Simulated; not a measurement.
# PdF4, r2SCAN: a self-consistent calculation at fixed positions

Program: an electronic-structure code (development build), plane waves with its own PAW datasets. The cell is a known structure type with other elements put in, then strained and with its atoms displaced. It was generated, and needn't be a real material.

## Input

Lengths are in Å, energies in eV and positions fractional. Keys for the starting density, mixing and convergence are left out.

```yaml
crystal:
  lattice:
    - [-2.612545, 2.718261, 2.731638]
    - [2.687266, -2.677923, 2.766021]
    - [2.690049, 2.755427, -2.691301]
  atoms:
    - { symbol: Pd, position: [0.062656, 0.049494, 0.001221] }
    - { symbol: F, position: [0.336212, 0.338667, 0.350871] }
    - { symbol: F, position: [0.692985, 0.040086, 0.048688] }
    - { symbol: F, position: [0.986706, 0.98034, 0.622319] }
    - { symbol: F, position: [0.001948, 0.641475, 0.99387] }
kpoints:
  mp_grid: { grid: [5, 5, 5], shift: [0.0, 0.0, 0.0] }
magnetization:
  spin_polarized: false
scf:
  occupations: { method: fermi_dirac, width: 0.0767 }
  lower_state_search: "off"
hamiltonian:
  pseudopotentials: { kind: paw }
  xc: r2scan
basis:
  ecutwfc: 500
```

## Result

- Free energy: -10211.9336 eV per cell, -2042.3867 eV per atom (its zero depends on the PAW datasets)
- Energy extrapolated to zero smearing: -10211.8911 eV per cell
- Valence electrons: 46
- k-points at the start of the run: 63
- Spin: not polarised

Electrons near each atom are the smooth valence density's integral over a sphere (radii in Å: Pd 1.40, F 0.96). The spheres may overlap, only waves up to 11 Å⁻¹ are summed, and the values aren't ionic charges.

| Atom | Electrons |
|---|---|
| Pd 1 | 20.63 |
| F 2 | 7.19 |
| F 3 | 6.77 |
| F 4 | 6.97 |
| F 5 | 6.73 |

Long-wave Fourier components of the smooth valence density, as its integral over the cell times exp(-iG·r), in electrons:

| h k l | d, Å | Re | Im |
|---|---|---|---|
| 1 0 0 | 3.905 | 19.1 | -4.05 |
| 0 1 0 | 3.896 | 17.5 | -5.18 |
| 0 0 1 | 3.889 | 17.4 | -2.35 |
| 0 1 -1 | 3.850 | 17.1 | -2.94 |
| 1 0 -1 | 3.791 | 16.4 | -4.42 |
| 1 -1 0 | 3.781 | 17.4 | -0.91 |
| 1 1 -1 | 2.748 | -2.26 | -6.75 |
| 1 -1 1 | 2.736 | -0.74 | -0.57 |
| 1 -1 -1 | 2.687 | -3.91 | -0.80 |
| 1 1 0 | 2.276 | 5.82 | 7.25 |
| 1 0 1 | 2.272 | 7.20 | 8.24 |
| 0 1 1 | 2.256 | 4.01 | 5.16 |
| 0 2 -1 | 2.233 | 5.82 | -17.9 |
| 0 1 -2 | 2.229 | 6.61 | 10.6 |

This state isn't known to be the ground state.
